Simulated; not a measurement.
# MgO, r2SCAN: a self-consistent calculation at fixed positions

Program: an electronic-structure code (development build), plane waves with its own PAW datasets. The cell matches entry 1011173 of the Crystallography Open Database, at 1.169 times its volume per atom.

## Input

Lengths are in Å, energies in eV and positions fractional. Keys for the starting density, mixing and convergence are left out.

```yaml
crystal:
  lattice:
    - [0.0, 2.222892, 2.222892]
    - [2.222892, 0.0, 2.222892]
    - [2.222892, 2.222892, 0.0]
  atoms:
    - { symbol: Mg, position: [0.0, 0.0, 0.0] }
    - { symbol: O, position: [0.5, 0.5, 0.5] }
kpoints:
  mp_grid: { grid: [7, 7, 7], shift: [0.0, 0.0, 0.0] }
magnetization:
  spin_polarized: false
scf:
  occupations: { method: methfessel_paxton, width: 0.0448 }
  lower_state_search: "off"
hamiltonian:
  pseudopotentials: { kind: paw }
  xc: r2scan
basis:
  ecutwfc: 500
```

## Result

- Free energy: -2498.0933 eV per cell, -1249.0466 eV per atom (its zero depends on the PAW datasets)
- Energy extrapolated to zero smearing: -2498.0933 eV per cell
- Valence electrons: 16
- k-points at the start of the run: 20
- Spin: not polarised

Electrons near each atom are the smooth valence density's integral over a sphere (radii in Å: Mg 1.40, O 0.95). The spheres may overlap, only waves up to 11 Å⁻¹ are summed, and the values aren't ionic charges.

| Atom | Electrons |
|---|---|
| Mg 1 | 9.24 |
| O 2 | 5.72 |

Long-wave Fourier components of the smooth valence density, as its integral over the cell times exp(-iG·r), in electrons:

| h k l | d, Å | Re | Im |
|---|---|---|---|
| 0 0 1 | 2.567 | 2.54 | 0.00 |
| 0 1 0 | 2.567 | 2.54 | 0.00 |
| 1 0 0 | 2.567 | 2.54 | 0.00 |
| 1 1 1 | 2.567 | 2.54 | 0.00 |
| 0 1 1 | 2.223 | 9.65 | 0.00 |
| 1 0 1 | 2.223 | 9.65 | 0.00 |
| 1 1 0 | 2.223 | 9.65 | 0.00 |
| 0 1 -1 | 1.572 | 6.74 | 0.00 |
| 1 0 -1 | 1.572 | 6.74 | 0.00 |
| 1 1 2 | 1.572 | 6.74 | 0.00 |
| 1 -1 0 | 1.572 | 6.74 | 0.00 |
| 1 2 1 | 1.572 | 6.74 | 0.00 |
| 2 1 1 | 1.572 | 6.74 | 0.00 |
| 0 1 2 | 1.341 | 2.74 | 0.00 |

This state isn't known to be the ground state.
